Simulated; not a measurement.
# CaH6, a composed functional: a self-consistent calculation at fixed positions

Program: an electronic-structure code (development build), plane waves with its own PAW datasets. The cell is a known structure type with other elements put in, at an estimated volume. It was generated, and needn't be a real material.

## Input

Lengths are in Å, energies in eV and positions fractional. Keys for the starting density, mixing and convergence are left out.

```yaml
crystal:
  lattice:
    - [4.079385, 0.0, 0.0]
    - [0.0, 4.079385, 0.0]
    - [0.0, 0.0, 4.079385]
  atoms:
    - { symbol: Ca, position: [0.0, 0.0, 0.0] }
    - { symbol: H, position: [0.5, 0.5, 0.207] }
    - { symbol: H, position: [0.5, 0.5, 0.793] }
    - { symbol: H, position: [0.207, 0.5, 0.5] }
    - { symbol: H, position: [0.793, 0.5, 0.5] }
    - { symbol: H, position: [0.5, 0.207, 0.5] }
    - { symbol: H, position: [0.5, 0.793, 0.5] }
kpoints:
  mp_grid: { grid: [3, 3, 3], shift: [0, 0, 0] }
magnetization:
  spin_polarized: false
scf:
  occupations: { method: fermi_dirac }
hamiltonian:
  pseudopotentials: { kind: paw }
  xc:
    exchange: hjs_pbesol
    correlation: pbesol
    exx: { coeff: 0.213, omega: 0.176 }
basis:
  ecutwfc: 420
```

## Result

The hybrid ran on the mesh above. Its free energy and density were then corrected to a 5×5×5 mesh, by adding the change that a PBEsol run showed between the two meshes.

- Free energy: -1890.1038 eV per cell, -270.0148 eV per atom (its zero depends on the PAW datasets)
- Valence electrons: 16
- k-points at the start of the run: 4
- Spin: not polarised

Electrons near each atom are the smooth valence density's integral over a sphere (radii in Å: Ca 1.40, H 0.66). The spheres may overlap, only waves up to 11 Å⁻¹ are summed, and the values aren't ionic charges.

| Atom | Electrons |
|---|---|
| Ca 1 | 8.17 |
| H 2 | 0.50 |
| H 3 | 0.50 |
| H 4 | 0.50 |
| H 5 | 0.50 |
| H 6 | 0.50 |
| H 7 | 0.50 |

Long-wave Fourier components of the smooth valence density, as its integral over the cell times exp(-iG·r), in electrons:

| h k l | d, Å | Re | Im |
|---|---|---|---|
| 0 0 1 | 4.079 | 3.99 | 0.00 |
| 0 1 0 | 4.079 | 3.99 | 0.00 |
| 1 0 0 | 4.079 | 3.99 | 0.00 |
| 0 1 1 | 2.885 | 5.88 | 0.00 |
| 0 1 -1 | 2.885 | 5.88 | 0.00 |
| 1 0 1 | 2.885 | 5.88 | 0.00 |
| 1 0 -1 | 2.885 | 5.88 | 0.00 |
| 1 1 0 | 2.885 | 5.88 | 0.00 |
| 1 -1 0 | 2.885 | 5.88 | 0.00 |
| 1 1 1 | 2.355 | 5.31 | 0.00 |
| 1 1 -1 | 2.355 | 5.31 | 0.00 |
| 1 -1 1 | 2.355 | 5.31 | 0.00 |
| 1 -1 -1 | 2.355 | 5.31 | 0.00 |
| 0 0 2 | 2.040 | 4.49 | 0.00 |

This state isn't known to be the ground state.
